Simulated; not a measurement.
# Si4COCl6, a composed functional: a self-consistent calculation at fixed positions

Program: an electronic-structure code (development build), plane waves with its own PAW datasets. The cell is a known structure type with other elements put in, at an estimated volume. It was generated, and needn't be a real material.

## Input

Lengths are in Å, energies in eV and positions fractional. Keys for the starting density, mixing and convergence are left out.

```yaml
crystal:
  lattice:
    - [5.957678, 3.43967, 2.702243]
    - [-5.957678, 3.43967, 2.702243]
    - [0.0, -6.879339, 2.702243]
  atoms:
    - { symbol: Si, position: [0.3011, 0.301, 0.3011] }
    - { symbol: Si, position: [0.3183, 0.3183, 0.0671] }
    - { symbol: Si, position: [0.0671, 0.3183, 0.3183] }
    - { symbol: Si, position: [0.3183, 0.0671, 0.3183] }
    - { symbol: C, position: [0.5047, 0.5046, 0.5047] }
    - { symbol: O, position: [0.6484, 0.6483, 0.6484] }
    - { symbol: Cl, position: [0.11823, 0.11824, 0.79823] }
    - { symbol: Cl, position: [0.79823, 0.11823, 0.11824] }
    - { symbol: Cl, position: [0.11824, 0.79823, 0.11823] }
    - { symbol: Cl, position: [0.5373, 0.5373, 0.0806] }
    - { symbol: Cl, position: [0.0806, 0.5373, 0.5373] }
    - { symbol: Cl, position: [0.5373, 0.0806, 0.5373] }
kpoints:
  mp_grid: { grid: [3, 3, 3], shift: [0.0, 0.0, 0.0] }
magnetization:
  spin_polarized: false
scf:
  occupations: { method: fermi_dirac, width: 0.0346 }
  lower_state_search: "off"
hamiltonian:
  pseudopotentials: { kind: paw }
  xc: { exchange: { slater: 0.83, rpw86: 0.17 }, correlation: pbe }
basis:
  ecutwfc: 420
```

## Result

- Free energy: -9421.4033 eV per cell, -785.1169 eV per atom (its zero depends on the PAW datasets)
- Energy extrapolated to zero smearing: -9421.3993 eV per cell
- Valence electrons: 68
- k-points at the start of the run: 10
- Spin: not polarised

Electrons near each atom are the smooth valence density's integral over a sphere (radii in Å: Si 1.40, C 1.06, O 0.95, Cl 1.28). The spheres may overlap, only waves up to 11 Å⁻¹ are summed, and the values aren't ionic charges.

| Atom | Electrons |
|---|---|
| Si 1 | 5.91 |
| Si 2 | 5.15 |
| Si 3 | 5.15 |
| Si 4 | 5.15 |
| C 5 | 4.99 |
| O 6 | 5.91 |
| Cl 7 | 6.38 |
| Cl 8 | 6.38 |
| Cl 9 | 6.38 |
| Cl 10 | 6.39 |
| Cl 11 | 6.39 |
| Cl 12 | 6.39 |

Long-wave Fourier components of the smooth valence density, as its integral over the cell times exp(-iG·r), in electrons:

| h k l | d, Å | Re | Im |
|---|---|---|---|
| 0 0 1 | 6.375 | -3.32 | -7.52 |
| 1 0 0 | 6.375 | -3.32 | -7.52 |
| 0 1 0 | 6.375 | -3.32 | -7.53 |
| 1 0 -1 | 5.958 | 10.2 | 0.00 |
| 0 1 -1 | 5.958 | 10.2 | 0.01 |
| 1 -1 0 | 5.958 | 10.2 | -0.01 |
| 1 1 -1 | 4.353 | 7.30 | 4.08 |
| 1 -1 -1 | 4.353 | 7.30 | -4.08 |
| 1 -1 1 | 4.353 | 7.30 | 4.09 |
| 0 1 1 | 3.773 | 1.34 | -0.54 |
| 1 1 0 | 3.773 | 1.34 | -0.54 |
| 1 0 1 | 3.773 | 1.34 | -0.54 |
| 2 0 -1 | 3.515 | -15.0 | 2.02 |
| 1 0 -2 | 3.515 | -15.0 | -2.02 |

This state isn't known to be the ground state.
